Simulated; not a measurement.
# Cl4Cr2, LDA: a self-consistent calculation at fixed positions

Program: an electronic-structure code (development build), plane waves with its own PAW datasets. The cell is a known structure type with other elements put in, at an estimated volume. It was generated, and needn't be a real material.

## Input

Lengths are in Å, energies in eV and positions fractional. Keys for the starting density, mixing and convergence are left out.

```yaml
crystal:
  lattice:
    - [0.0, 0.0, 5.450333]
    - [5.475898, 0.0, 0.0]
    - [2.737949, 5.115525, -2.725166]
  atoms:
    - { symbol: Cl, position: [0.11501, 0.09919, 0.23002] }
    - { symbol: Cl, position: [0.88499, 0.90081, 0.76998] }
    - { symbol: Cl, position: [0.38499, 0.32921, 0.76998] }
    - { symbol: Cl, position: [0.61501, 0.67079, 0.23002] }
    - { symbol: Cr, position: [0.25, 0.0, 0.0] }
    - { symbol: Cr, position: [0.75, 0.0, 0.0] }
kpoints:
  mp_grid: { grid: [4, 4, 4], shift: [0.0, 0.0, 0.5] }
magnetization:
  spin_polarized: false
scf:
  occupations: { method: fermi_dirac }
  lower_state_search: "off"
hamiltonian:
  pseudopotentials: { kind: paw }
  xc: lda
basis:
  ecutwfc: 420
```

## Result

- Free energy: -10824.9388 eV per cell, -1804.1565 eV per atom (its zero depends on the PAW datasets)
- Energy extrapolated to zero smearing: -10824.7992 eV per cell
- Valence electrons: 56
- k-points at the start of the run: 17
- Spin: not polarised

Electrons near each atom are the smooth valence density's integral over a sphere (radii in Å: Cl 1.28, Cr 1.40). The spheres may overlap, only waves up to 11 Å⁻¹ are summed, and the values aren't ionic charges.

| Atom | Electrons |
|---|---|
| Cl 1 | 6.36 |
| Cl 2 | 6.36 |
| Cl 3 | 6.36 |
| Cl 4 | 6.36 |
| Cr 5 | 14.13 |
| Cr 6 | 14.13 |

Long-wave Fourier components of the smooth valence density, as the integral over the cell of the density times exp(-iG·r), in electrons:

| h k l | d, Å | Re | Im |
|---|---|---|---|
| 0 0 1 | 5.115 | 26.6 | 0.00 |
| 0 1 0 | 4.828 | 27.0 | 0.00 |
| 0 1 1 | 4.828 | 27.0 | 0.00 |
| 1 1 1 | 3.083 | -13.9 | 0.00 |
| 1 -1 0 | 3.083 | 13.9 | 0.00 |
| 1 1 -1 | 3.083 | 13.9 | 0.00 |
| 1 -1 -2 | 3.083 | -13.9 | 0.00 |
| 0 1 2 | 2.895 | 16.7 | 0.00 |
| 0 1 -1 | 2.895 | 16.7 | 0.00 |
| 0 2 1 | 2.738 | 6.99 | 0.00 |
| 2 0 -1 | 2.725 | -5.66 | 0.00 |
| 0 0 2 | 2.558 | 6.60 | 0.00 |
| 0 2 0 | 2.414 | 14.9 | 0.00 |
| 0 2 2 | 2.414 | 14.9 | 0.00 |

This state isn't known to be the ground state. Spin polarisation was switched off, and a magnetic state may lie much lower.
